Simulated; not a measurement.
# CrF6Ag, PBE: a self-consistent calculation at fixed positions

Program: an electronic-structure code (development build), plane waves with its own PAW datasets. The cell is a known structure type with other elements put in, then strained and with its atoms displaced. It was generated, and needn't be a real material.

## Input

Lengths are in Å, energies in eV and positions fractional. Keys for the starting density, mixing and convergence are left out.

```yaml
crystal:
  lattice:
    - [5.107969, -0.000942, 0.010929]
    - [-2.5548, 4.418875, 0.002609]
    - [0.009949, -2.937577, 4.405491]
  atoms:
    - { symbol: Cr, position: [0.984022, 0.956462, 0.981914] }
    - { symbol: F, position: [0.219306, 0.905749, 0.716575] }
    - { symbol: F, position: [0.893637, 0.107361, 0.749662] }
    - { symbol: F, position: [0.654066, 0.538593, 0.761643] }
    - { symbol: F, position: [0.745209, 0.109099, 0.261131] }
    - { symbol: F, position: [0.124168, 0.89134, 0.254792] }
    - { symbol: F, position: [0.37216, 0.501634, 0.240305] }
    - { symbol: Ag, position: [0.50367, 0.97599, 0.489702] }
kpoints:
  mp_grid: { grid: [4, 5, 4], shift: [0.5, 0.0, 0.0] }
magnetization:
  spin_polarized: false
scf:
  occupations: { method: fermi_dirac }
  lower_state_search: "off"
hamiltonian:
  pseudopotentials: { kind: paw }
  xc: pbe
basis:
  ecutwfc: 420
```

## Result

- Free energy: -15813.5564 eV per cell, -1976.6945 eV per atom (its zero depends on the PAW datasets)
- Energy extrapolated to zero smearing: -15813.4252 eV per cell
- Valence electrons: 75
- k-points at the start of the run: 40
- Spin: not polarised

Electrons near each atom are the smooth valence density's integral over a sphere (radii in Å: Cr 1.40, F 0.96, Ag 1.40). The spheres may overlap, only waves up to 11 Å⁻¹ are summed, and the values aren't ionic charges.

| Atom | Electrons |
|---|---|
| Cr 1 | 14.86 |
| F 2 | 6.79 |
| F 3 | 6.72 |
| F 4 | 6.77 |
| F 5 | 6.76 |
| F 6 | 6.72 |
| F 7 | 6.78 |
| Ag 8 | 19.10 |

Long-wave Fourier components of the smooth valence density, as its integral over the cell times exp(-iG·r), in electrons:

| h k l | d, Å | Re | Im |
|---|---|---|---|
| 0 0 1 | 4.411 | -5.35 | 0.07 |
| 1 0 0 | 4.201 | -1.70 | 1.65 |
| 1 -1 0 | 4.192 | 0.42 | 0.03 |
| 0 1 -1 | 4.186 | -5.66 | -0.57 |
| 0 1 0 | 3.681 | 30.8 | 5.92 |
| 1 -1 1 | 3.680 | 31.8 | 1.49 |
| 1 0 -1 | 3.667 | 28.7 | -2.91 |
| 1 0 1 | 2.656 | 14.3 | 5.32 |
| 1 -1 -1 | 2.647 | 14.8 | -6.51 |
| 0 1 -2 | 2.643 | 12.8 | 1.00 |
| 2 -1 0 | 2.554 | 6.21 | -4.55 |
| 1 -2 1 | 2.552 | 8.13 | -4.58 |
| 1 1 -1 | 2.551 | 3.23 | 4.48 |
| 0 1 1 | 2.274 | -5.11 | 0.85 |

This state isn't known to be the ground state.
